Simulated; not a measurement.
# MgAlF5, LC-ωPBE: a self-consistent calculation at fixed positions

Program: an electronic-structure code (development build), plane waves with its own PAW datasets. The cell is strained, with displaced atoms. It was generated, and needn't be a real material.

## Input

Lengths are in Å, energies in eV and positions fractional. Keys for the starting density, mixing and convergence are left out.

```yaml
crystal:
  lattice:
    - [-0.016026, -0.007184, 3.457096]
    - [3.67854, -3.082735, 1.718318]
    - [3.645346, 3.024311, -1.751194]
  atoms:
    - { symbol: Mg, position: [0.985307, 0.995008, 0.988476] }
    - { symbol: Al, position: [0.034796, 0.503202, 0.488089] }
    - { symbol: F, position: [0.968761, 0.726961, 0.740474] }
    - { symbol: F, position: [0.982935, 0.277906, 0.245692] }
    - { symbol: F, position: [0.489568, 0.503986, 0.505727] }
    - { symbol: F, position: [0.706994, 0.795131, 0.217278] }
    - { symbol: F, position: [0.275891, 0.230937, 0.779037] }
kpoints:
  mp_grid: { grid: [4, 2, 2], shift: [0, 0, 0] }
magnetization:
  spin_polarized: false
scf:
  occupations: { method: fermi_dirac, width: 0.0262 }
hamiltonian:
  pseudopotentials: { kind: paw }
  xc: lc_wpbe
basis:
  ecutwfc: 420
```

## Result

The hybrid ran on the mesh above. Its free energy and density were then corrected to a 6×4×4 mesh, by adding the change that a PBE run showed between the two meshes.

- Free energy: -6521.6109 eV per cell, -931.6587 eV per atom (its zero depends on the PAW datasets)
- Valence electrons: 48
- k-points at the start of the run: 12
- Spin: not polarised

Electrons near each atom are the smooth valence density's integral over a sphere (radii in Å: Mg 1.40, Al 1.40, F 0.96). The spheres may overlap, only waves up to 11 Å⁻¹ are summed, and the values aren't ionic charges.

| Atom | Electrons |
|---|---|
| Mg 1 | 9.35 |
| Al 2 | 6.65 |
| F 3 | 6.84 |
| F 4 | 6.83 |
| F 5 | 6.92 |
| F 6 | 6.83 |
| F 7 | 6.83 |

Long-wave Fourier components of the smooth valence density, as its integral over the cell times exp(-iG·r), in electrons:

| h k l | d, Å | Re | Im |
|---|---|---|---|
| 0 1 0 | 4.724 | 0.96 | 0.25 |
| 0 0 1 | 4.650 | 2.74 | 0.77 |
| 0 1 1 | 3.662 | 14.3 | -0.72 |
| 1 0 -1 | 3.137 | 1.30 | 0.47 |
| 1 1 0 | 3.115 | -1.33 | 1.29 |
| 0 1 -1 | 3.050 | 13.9 | 0.04 |
| 1 1 -1 | 3.013 | 10.8 | 0.87 |
| 1 0 0 | 3.002 | 10.5 | 1.70 |
| 0 2 0 | 2.362 | -6.40 | 1.87 |
| 1 -1 -1 | 2.340 | -9.59 | -2.15 |
| 1 0 -2 | 2.327 | -9.19 | -1.70 |
| 1 2 0 | 2.326 | -8.79 | -0.01 |
| 0 0 2 | 2.325 | -6.94 | -0.41 |
| 1 1 1 | 2.304 | -9.24 | -0.43 |

This state isn't known to be the ground state.
